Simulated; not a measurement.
# F8Ge2, PBE: a self-consistent calculation at fixed positions

Program: an electronic-structure code (development build), plane waves with its own PAW datasets. The cell is strained, with displaced atoms. It was generated, and needn't be a real material.

## Input

Lengths are in Å, energies in eV and positions fractional. Keys for the starting density, mixing and convergence are left out.

```yaml
crystal:
  lattice:
    - [-5.484044, -0.001557, 5.459282]
    - [2.780546, -2.686899, 2.768944]
    - [2.789787, 2.703824, 2.776628]
  atoms:
    - { symbol: F, position: [0.004943, 0.017371, 0.331357] }
    - { symbol: F, position: [0.468199, 0.488829, 0.839291] }
    - { symbol: F, position: [0.332534, 0.657592, 0.307149] }
    - { symbol: F, position: [0.832542, 0.176595, 0.766983] }
    - { symbol: F, position: [0.160214, 0.17509, 0.816447] }
    - { symbol: F, position: [0.646134, 0.623507, 0.359329] }
    - { symbol: F, position: [0.019901, 0.636895, 0.002195] }
    - { symbol: F, position: [0.502855, 0.127759, 0.535519] }
    - { symbol: Ge, position: [0.02431, 0.995867, 0.008021] }
    - { symbol: Ge, position: [0.475263, 0.44879, 0.566798] }
kpoints:
  mp_grid: { grid: [3, 4, 4], shift: [0.5, 0.5, 0.5] }
magnetization:
  spin_polarized: false
scf:
  occupations: { method: fermi_dirac }
  lower_state_search: "off"
hamiltonian:
  pseudopotentials: { kind: paw }
  xc: pbe
basis:
  ecutwfc: 420
```

## Result

- Free energy: -15051.9419 eV per cell, -1505.1942 eV per atom (its zero depends on the PAW datasets)
- Energy extrapolated to zero smearing: -15051.9419 eV per cell
- Valence electrons: 84
- k-points at the start of the run: 24
- Spin: not polarised

Electrons near each atom are the smooth valence density's integral over a sphere (radii in Å: F 0.96, Ge 1.40). The spheres may overlap, only waves up to 11 Å⁻¹ are summed, and the values aren't ionic charges.

| Atom | Electrons |
|---|---|
| F 1 | 6.84 |
| F 2 | 7.17 |
| F 3 | 6.79 |
| F 4 | 6.66 |
| F 5 | 7.04 |
| F 6 | 6.80 |
| F 7 | 6.74 |
| F 8 | 6.85 |
| Ge 9 | 16.95 |
| Ge 10 | 18.22 |

Long-wave Fourier components of the smooth valence density, as its integral over the cell times exp(-iG·r), in electrons:

| h k l | d, Å | Re | Im |
|---|---|---|---|
| 1 0 0 | 7.738 | -0.41 | -6.33 |
| 0 0 1 | 4.455 | -1.71 | 6.26 |
| 0 1 0 | 4.437 | -1.55 | -5.58 |
| 0 1 1 | 3.930 | 31.5 | 2.81 |
| 2 0 0 | 3.869 | 33.2 | -0.53 |
| 1 0 -1 | 3.865 | 31.2 | 0.52 |
| 1 0 1 | 3.856 | 30.3 | -8.99 |
| 1 -1 0 | 3.853 | 29.8 | -0.48 |
| 1 1 0 | 3.845 | 32.4 | 2.53 |
| 1 -1 -1 | 3.510 | -0.11 | -3.11 |
| 1 1 1 | 3.498 | -3.68 | -1.87 |
| 2 0 -1 | 2.925 | 4.62 | -7.72 |
| 2 -1 0 | 2.919 | -0.15 | -3.96 |
| 2 0 1 | 2.917 | -1.88 | -2.45 |

This state isn't known to be the ground state.
